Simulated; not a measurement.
# In2O2Br2, a composed functional: a self-consistent calculation at fixed positions

Program: an electronic-structure code (development build), plane waves with its own PAW datasets. The cell is a known structure type with other elements put in, then strained and with its atoms displaced. It was generated, and needn't be a real material.

## Input

Lengths are in Å, energies in eV and positions fractional. Keys for the starting density, mixing and convergence are left out.

```yaml
crystal:
  lattice:
    - [3.687872, 0.023968, -0.013146]
    - [0.023968, 3.683861, 0.04224]
    - [-0.027197, 0.08739, 7.574711]
  atoms:
    - { symbol: In, position: [0.925933, 0.494537, 0.142146] }
    - { symbol: In, position: [0.507887, 0.026625, 0.843589] }
    - { symbol: O, position: [0.017066, 0.977259, 0.996161] }
    - { symbol: O, position: [0.520366, 0.524148, 0.003642] }
    - { symbol: Br, position: [0.99484, 0.485997, 0.631734] }
    - { symbol: Br, position: [0.491253, 0.002888, 0.350946] }
kpoints:
  mp_grid: { grid: [5, 5, 3], shift: [0.5, 0.0, 0.0] }
magnetization:
  spin_polarized: false
scf:
  occupations: { method: fermi_dirac, width: 0.0161 }
  lower_state_search: "off"
hamiltonian:
  pseudopotentials: { kind: paw }
  xc:
    exchange: { pbe: { weight: 1.0, kappa: 0.997, mu: 0.1147 } }
    correlation: pbesol
basis:
  ecutwfc: 420
```

## Result

- Free energy: -17622.0348 eV per cell, -2937.0058 eV per atom (its zero depends on the PAW datasets)
- Energy extrapolated to zero smearing: -17622.0348 eV per cell
- Valence electrons: 52
- k-points at the start of the run: 38
- Spin: not polarised

Electrons near each atom are the smooth valence density's integral over a sphere (radii in Å: In 1.40, O 0.95, Br 1.40). The spheres may overlap, only waves up to 11 Å⁻¹ are summed, and the values aren't ionic charges.

| Atom | Electrons |
|---|---|
| In 1 | 11.86 |
| In 2 | 11.43 |
| O 3 | 5.69 |
| O 4 | 5.80 |
| Br 5 | 6.04 |
| Br 6 | 6.06 |

Long-wave Fourier components of the smooth valence density, as the integral over the cell of the density times exp(-iG·r), in electrons:

| h k l | d, Å | Re | Im |
|---|---|---|---|
| 0 0 1 | 7.573 | 17.6 | 0.19 |
| 0 0 2 | 3.787 | 3.34 | -0.62 |
| 1 0 0 | 3.688 | -0.91 | 4.38 |
| 0 1 0 | 3.683 | -0.09 | -0.73 |
| 0 1 1 | 3.342 | 0.70 | 8.66 |
| 1 0 -1 | 3.325 | -2.52 | 9.51 |
| 1 0 1 | 3.306 | 2.06 | -4.26 |
| 0 1 -1 | 3.282 | -1.46 | -7.18 |
| 0 1 2 | 2.671 | -0.96 | 19.2 |
| 1 0 -2 | 2.652 | -1.09 | 15.3 |
| 1 0 2 | 2.632 | 4.54 | -16.4 |
| 1 1 0 | 2.623 | -8.45 | -3.06 |
| 0 1 -2 | 2.610 | -2.19 | -15.2 |
| 1 -1 0 | 2.589 | -8.53 | -4.45 |

This state isn't known to be the ground state.
